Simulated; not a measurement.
# Cs2O4H6, RPBE: a self-consistent calculation at fixed positions

Program: an electronic-structure code (development build), plane waves with its own PAW datasets. The cell is strained, with displaced atoms. It was generated, and needn't be a real material.

## Input

Lengths are in Å, energies in eV and positions fractional. Keys for the starting density, mixing and convergence are left out.

```yaml
crystal:
  lattice:
    - [0.054026, 4.358937, 0.07408]
    - [4.323823, 0.054026, -0.046825]
    - [2.271574, 2.075724, -7.759734]
  atoms:
    - { symbol: Cs, position: [0.869903, 0.112271, 0.744969] }
    - { symbol: Cs, position: [0.11469, 0.860428, 0.252441] }
    - { symbol: O, position: [0.706477, 0.441299, 0.08572] }
    - { symbol: O, position: [0.484429, 0.682591, 0.593644] }
    - { symbol: O, position: [0.291209, 0.557796, 0.908877] }
    - { symbol: O, position: [0.536337, 0.296377, 0.419244] }
    - { symbol: H, position: [0.61731, 0.368726, 0.250722] }
    - { symbol: H, position: [0.369812, 0.655667, 0.735245] }
    - { symbol: H, position: [0.515593, 0.499164, 0.986118] }
    - { symbol: H, position: [0.516531, 0.018385, 0.496494] }
    - { symbol: H, position: [0.008346, 0.488874, 0.013033] }
    - { symbol: H, position: [0.483937, 0.482602, 0.504218] }
kpoints:
  mp_grid: { grid: [4, 4, 3], shift: [0.5, 0.5, 0.5] }
magnetization:
  spin_polarized: false
scf:
  occupations: { method: gaussian, width: 0.1302 }
  lower_state_search: "off"
hamiltonian:
  pseudopotentials: { kind: paw }
  xc: rpbe
basis:
  ecutwfc: 420
```

## Result

- Free energy: -13735.8288 eV per cell, -1144.6524 eV per atom (its zero depends on the PAW datasets)
- Energy extrapolated to zero smearing: -13735.8288 eV per cell
- Valence electrons: 48
- k-points at the start of the run: 24
- Spin: not polarised

Electrons near each atom are the smooth valence density's integral over a sphere (radii in Å: Cs 1.40, O 0.95, H 0.66). The spheres may overlap, only waves up to 11 Å⁻¹ are summed, and the values aren't ionic charges.

| Atom | Electrons |
|---|---|
| Cs 1 | 6.73 |
| Cs 2 | 6.72 |
| O 3 | 5.75 |
| O 4 | 5.79 |
| O 5 | 5.74 |
| O 6 | 5.82 |
| H 7 | 0.68 |
| H 8 | 0.81 |
| H 9 | 0.71 |
| H 10 | 0.72 |
| H 11 | 0.67 |
| H 12 | 0.77 |

Long-wave Fourier components of the smooth valence density, as its integral over the cell times exp(-iG·r), in electrons:

| h k l | d, Å | Re | Im |
|---|---|---|---|
| 0 0 1 | 7.769 | -0.43 | 0.64 |
| 1 0 0 | 4.232 | -8.45 | 0.98 |
| 0 1 1 | 4.188 | -8.00 | 0.45 |
| 1 0 1 | 4.157 | 8.15 | -1.41 |
| 0 1 0 | 4.140 | -8.94 | 0.21 |
| 0 0 2 | 3.884 | 1.64 | -0.52 |
| 1 0 -1 | 3.391 | 5.63 | 0.20 |
| 0 1 2 | 3.355 | -6.27 | -0.97 |
| 0 1 -1 | 3.283 | -3.61 | 0.48 |
| 1 0 2 | 3.279 | -3.63 | 0.76 |
| 1 1 1 | 3.108 | 1.05 | -0.11 |
| 1 -1 0 | 3.030 | 0.79 | -0.23 |
| 1 1 0 | 2.894 | 16.2 | 0.91 |
| 1 1 2 | 2.877 | -15.3 | -0.41 |

This state isn't known to be the ground state.
